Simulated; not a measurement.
# Cu2S2, revPBE with spin-orbit coupling: a self-consistent calculation at fixed positions

Program: an electronic-structure code (development build), plane waves with its own PAW datasets. The cell is a known structure type with other elements put in, at an estimated volume. It was generated, and needn't be a real material.

## Input

Lengths are in Å, energies in eV and positions fractional. Keys for the starting density, mixing and convergence are left out.

```yaml
crystal:
  lattice:
    - [1.91268015, 3.31285595, 0.0]
    - [-1.91268015, 3.31285595, 0.0]
    - [0.0, 0.0, 6.25958901]
  atoms:
    - { symbol: Cu, position: [0.3333, 0.3334, 0.0], spin: 1, spin_axis: [0.0, 0.0, 1.0] }
    - { symbol: Cu, position: [0.6666, 0.6667, 0.5], spin: 1, spin_axis: [0.0, 0.0, 1.0] }
    - { symbol: S, position: [0.3333, 0.3334, 0.375] }
    - { symbol: S, position: [0.6666, 0.6667, 0.875] }
kpoints:
  mp_grid: { grid: [5, 5, 3], shift: [0.0, 0.0, 0.0] }
magnetization:
  noncollinear: true
  spin_orbit: true
scf:
  occupations: { method: fermi_dirac }
hamiltonian:
  pseudopotentials: { kind: paw_fr }
  xc: revpbe
basis:
  ecutwfc: 420
```

## Result

- Free energy: -15068.2130 eV per cell, -3767.0532 eV per atom (its zero depends on the PAW datasets)
- Energy extrapolated to zero smearing: -15068.1366 eV per cell
- Valence electrons: 50
- k-points at the start of the run: 22
- Spin: spinor wavefunctions, with every site's spin moment under 0.01 μB

Electrons near each atom are the smooth valence density's integral over a sphere (radii in Å: Cu 1.40, S 1.32). The spheres may overlap, only waves up to 11 Å⁻¹ are summed, and the values aren't ionic charges.

| Atom | Electrons |
|---|---|
| Cu 1 | 18.57 |
| Cu 2 | 18.57 |
| S 3 | 5.32 |
| S 4 | 5.32 |

Long-wave Fourier components of the smooth valence density, as its integral over the cell times exp(-iG·r), in electrons:

| h k l | d, Å | Re | Im |
|---|---|---|---|
| 0 1 0 | 3.313 | -18.1 | 0.01 |
| 1 0 0 | 3.313 | -18.1 | -0.01 |
| 1 1 0 | 3.313 | -18.1 | 0.00 |
| 0 0 2 | 3.130 | 29.5 | 5.55 |
| 0 1 1 | 2.928 | -3.04 | -21.8 |
| 0 1 -1 | 2.928 | 3.03 | -21.8 |
| 1 0 1 | 2.928 | -3.03 | -21.8 |
| 1 0 -1 | 2.928 | 3.04 | -21.8 |
| 1 1 1 | 2.928 | 3.03 | 21.8 |
| 1 1 -1 | 2.928 | -3.03 | 21.8 |
| 0 1 2 | 2.275 | -12.5 | -1.31 |
| 0 1 -2 | 2.275 | -12.5 | 1.32 |
| 1 0 2 | 2.275 | -12.5 | -1.32 |
| 1 0 -2 | 2.275 | -12.5 | 1.31 |

This state isn't known to be the ground state.
